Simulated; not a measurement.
# B2Se2La2Cu2, PBE +U with spin-orbit coupling: a self-consistent calculation at fixed positions

Program: an electronic-structure code (development build), plane waves with its own PAW datasets. The cell is a known structure type with other elements put in, at an estimated volume. It was generated, and needn't be a real material.

## Input

Lengths are in Å, energies in eV and positions fractional. Keys for the starting density, mixing and convergence are left out.

```yaml
crystal:
  lattice:
    - [4.117823, 0.0, 0.0]
    - [0.0, 4.117823, 0.0]
    - [0.0, 0.0, 8.776544]
  atoms:
    - { symbol: B, position: [0.25, 0.75, 0.0] }
    - { symbol: B, position: [0.75, 0.25, 0.0] }
    - { symbol: Se, position: [0.25, 0.25, 0.661] }
    - { symbol: Se, position: [0.75, 0.75, 0.339] }
    - { symbol: La, position: [0.25, 0.25, 0.1478] }
    - { symbol: La, position: [0.75, 0.75, 0.8522] }
    - { symbol: Cu, position: [0.25, 0.75, 0.5], spin: 1, spin_axis: [0.0, 0.0, 1.0] }
    - { symbol: Cu, position: [0.75, 0.25, 0.5], spin: 1, spin_axis: [0.0, 0.0, 1.0] }
kpoints:
  mp_grid: { grid: [5, 5, 2], shift: [0.0, 0.0, 0.5] }
magnetization:
  noncollinear: true
  spin_orbit: true
scf:
  occupations: { method: fermi_dirac }
hamiltonian:
  pseudopotentials: { kind: paw_fr }
  xc: pbe
  hubbard:
    projectors: all-electron-ortho-atomic
    sites: [{ species: Cu, l: d, u: 3.58, j: 0.87 }]
basis:
  ecutwfc: 420
```

## Result

- Free energy: -37010.9570 eV per cell, -4626.3696 eV per atom (its zero depends on the PAW datasets)
- Energy extrapolated to zero smearing: -37010.8765 eV per cell
- Valence electrons: 98
- k-points at the start of the run: 6
- Spin: spinor wavefunctions, with every site's spin moment under 0.01 μB

Electrons near each atom are the smooth valence density's integral over a sphere (radii in Å: B 1.15, Se 1.40, La 1.40, Cu 1.40). The spheres may overlap, only waves up to 11 Å⁻¹ are summed, and the values aren't ionic charges.

| Atom | Electrons |
|---|---|
| B 1 | 2.68 |
| B 2 | 2.68 |
| Se 3 | 15.13 |
| Se 4 | 15.13 |
| La 5 | 8.53 |
| La 6 | 8.53 |
| Cu 7 | 18.55 |
| Cu 8 | 18.55 |

Eigenvalues of the Hubbard occupation matrices (spin and orbital together):

- Cu 7 3d: 0.97 0.97 0.98 0.98 0.98 0.98 0.99 0.99 0.99 0.99
- Cu 8 3d: 0.97 0.97 0.98 0.98 0.98 0.98 0.99 0.99 0.99 0.99

Long-wave Fourier components of the smooth valence density, as its integral over the cell times exp(-iG·r), in electrons:

| h k l | d, Å | Re | Im |
|---|---|---|---|
| 0 0 1 | 8.777 | -35.6 | 0.00 |
| 0 0 2 | 4.388 | 22.4 | 0.00 |
| 0 1 1 | 3.728 | 12.0 | 0.00 |
| 0 1 -1 | 3.728 | -12.0 | 0.00 |
| 1 0 1 | 3.728 | 12.0 | 0.00 |
| 1 0 -1 | 3.728 | -12.0 | 0.00 |
| 0 1 2 | 3.003 | -27.3 | 0.00 |
| 0 1 -2 | 3.003 | 27.3 | 0.00 |
| 1 0 2 | 3.003 | -27.3 | 0.00 |
| 1 0 -2 | 3.003 | 27.3 | 0.00 |
| 0 0 3 | 2.925 | -12.1 | 0.00 |
| 1 1 0 | 2.912 | 2.44 | 0.00 |
| 1 -1 0 | 2.912 | -2.44 | 0.00 |
| 1 1 1 | 2.764 | -18.9 | 0.00 |

This state isn't known to be the ground state.
